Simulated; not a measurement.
# SeO2Yb2, PBE +U: a self-consistent calculation at fixed positions

Program: an electronic-structure code (development build), plane waves with its own PAW datasets. The cell matches entry 2310838 of the Crystallography Open Database, at 1.021 times its volume per atom.

## Input

Lengths are in Å, energies in eV and positions fractional. Keys for the starting density, mixing and convergence are left out.

```yaml
crystal:
  lattice:
    - [3.78760622, 0.0, 0.0]
    - [-1.89380311, 3.28016165, 0.0]
    - [0.0, 0.0, 6.74437619]
  atoms:
    - { symbol: Se, position: [0.0, 0.0, 0.0], spin: 0.0 }
    - { symbol: O, position: [0.3333, 0.6667, 0.62], spin: 0.0 }
    - { symbol: O, position: [0.6667, 0.3333, 0.38], spin: 0.0 }
    - { symbol: Yb, position: [0.3333, 0.6667, 0.29], spin: 1.0 }
    - { symbol: Yb, position: [0.6667, 0.3333, 0.71], spin: 1.0 }
kpoints:
  mp_grid: { grid: [6, 6, 3], shift: [0.0, 0.0, 0.5] }
magnetization:
  spin_polarized: true
scf:
  occupations: { method: cold, width: 0.1073 }
  lower_state_search: "off"
hamiltonian:
  pseudopotentials: { kind: paw }
  xc: pbe
  hubbard:
    projectors: all-electron-ortho-atomic
    sites: [{ species: Yb, l: f, u_eff: 5.61 }]
basis:
  ecutwfc: 420
```

## Result

- Free energy: -34200.5385 eV per cell, -6840.1077 eV per atom (its zero depends on the PAW datasets)
- Energy extrapolated to zero smearing: -34200.5368 eV per cell
- Valence electrons: 76
- k-points at the start of the run: 34
- Spin: collinear
- Total spin moment of the cell: about 2.0 μB

Electrons near each atom are the smooth valence density's integral over a sphere (radii in Å: Se 1.40, O 0.95, Yb 1.40). The spheres may overlap, only waves up to 11 Å⁻¹ are summed, and the values aren't ionic charges. The spin moments are the program's own, from other spheres that don't overlap.

| Atom | Electrons | Spin moment, μB |
|---|---|---|
| Se 1 | 15.24 | 0.02 |
| O 2 | 5.73 | 0.02 |
| O 3 | 5.73 | 0.02 |
| Yb 4 | 22.02 | 0.94 |
| Yb 5 | 22.02 | 0.94 |

Long-wave Fourier components of the smooth valence density, as the integral over the cell of the density times exp(-iG·r), in electrons:

| h k l | d, Å | Re | Im |
|---|---|---|---|
| 0 0 1 | 6.744 | -4.39 | 0.00 |
| 0 0 2 | 3.372 | -18.0 | 0.00 |
| 1 -1 0 | 3.280 | -10.4 | 0.00 |
| 1 0 0 | 3.280 | -10.4 | 0.00 |
| 0 1 0 | 3.280 | -10.4 | 0.00 |
| 1 -1 1 | 2.950 | 39.8 | 0.00 |
| 1 -1 -1 | 2.950 | -3.47 | 0.00 |
| 1 0 1 | 2.950 | -3.48 | 0.00 |
| 1 0 -1 | 2.950 | 39.8 | 0.00 |
| 0 1 1 | 2.950 | 39.8 | 0.00 |
| 0 1 -1 | 2.950 | -3.48 | 0.00 |
| 1 -1 2 | 2.351 | 15.8 | 0.00 |
| 1 -1 -2 | 2.351 | 25.9 | 0.00 |
| 1 0 2 | 2.351 | 25.8 | 0.00 |

This state isn't known to be the ground state.
